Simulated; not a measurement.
# BaDy2CoO5, r2SCAN: a self-consistent calculation at fixed positions

Program: an electronic-structure code (development build), plane waves with its own PAW datasets. The cell is a slab in vacuum. It was generated, and needn't be a real material.

## Input

Lengths are in Å, energies in eV and positions fractional. Keys for the starting density, mixing and convergence are left out.

```yaml
crystal:
  lattice:
    - [6.609378, 0.0, 0.0]
    - [2.510078, 5.126693, 0.0]
    - [0.0, 0.0, 15.180704]
  atoms:
    - { symbol: Ba, position: [0.139774, 0.938025, 0.162517] }
    - { symbol: Dy, position: [0.762456, 0.638121, 0.21189] }
    - { symbol: Dy, position: [0.50344, 0.267785, 0.11894] }
    - { symbol: Co, position: [0.027548, 0.496902, 0.04685] }
    - { symbol: O, position: [0.128873, 0.449318, 0.164297] }
    - { symbol: O, position: [0.311209, 0.101649, 0.016685] }
    - { symbol: O, position: [0.309021, 0.589497, 0.01881] }
    - { symbol: O, position: [0.753701, 0.878887, 0.083965] }
    - { symbol: O, position: [0.775589, 0.373837, 0.081284] }
kpoints:
  mp_grid: { grid: [3, 4, 1], shift: [0.0, 0.5, 0.0] }
magnetization:
  spin_polarized: false
scf:
  occupations: { method: fermi_dirac }
  lower_state_search: standard
hamiltonian:
  pseudopotentials: { kind: paw }
  xc: r2scan
basis:
  ecutwfc: 500
```

## Result

- Free energy: -35164.9009 eV per cell, -3907.2112 eV per atom (its zero depends on the PAW datasets)
- Energy extrapolated to zero smearing: -35164.6011 eV per cell
- Valence electrons: 97
- k-points at the start of the run: 6
- Spin: not polarised

Electrons near each atom are the smooth valence density's integral over a sphere (radii in Å: Ba 1.40, Dy 1.40, Co 1.39, O 0.95). The spheres may overlap, only waves up to 11 Å⁻¹ are summed, and the values aren't ionic charges.

| Atom | Electrons |
|---|---|
| Ba 1 | 7.35 |
| Dy 2 | 17.87 |
| Dy 3 | 17.97 |
| Co 4 | 16.41 |
| O 5 | 5.69 |
| O 6 | 5.38 |
| O 7 | 5.43 |
| O 8 | 5.58 |
| O 9 | 5.57 |

Long-wave Fourier components of the smooth valence density, as the integral over the cell of the density times exp(-iG·r), in electrons:

| h k l | d, Å | Re | Im |
|---|---|---|---|
| 0 0 1 | 15.181 | 65.4 | -57.1 |
| 0 0 2 | 7.590 | 9.68 | -60.4 |
| 1 0 0 | 5.936 | 4.52 | 5.84 |
| 1 0 1 | 5.528 | 15.5 | -5.19 |
| 1 0 -1 | 5.528 | -8.98 | -2.46 |
| 1 1 0 | 5.162 | -25.7 | 8.67 |
| 0 1 0 | 5.127 | -26.7 | -3.96 |
| 0 0 3 | 5.060 | -13.1 | -27.5 |
| 1 1 1 | 4.887 | -13.5 | 26.7 |
| 1 1 -1 | 4.887 | -17.8 | -3.80 |
| 0 1 1 | 4.857 | -16.2 | 6.05 |
| 0 1 -1 | 4.857 | -19.0 | -24.4 |
| 1 0 2 | 4.676 | 8.45 | -16.3 |
| 1 0 -2 | 4.676 | -3.29 | -16.9 |

This state isn't known to be the ground state. Spin polarisation was switched off, and a magnetic state may lie much lower.
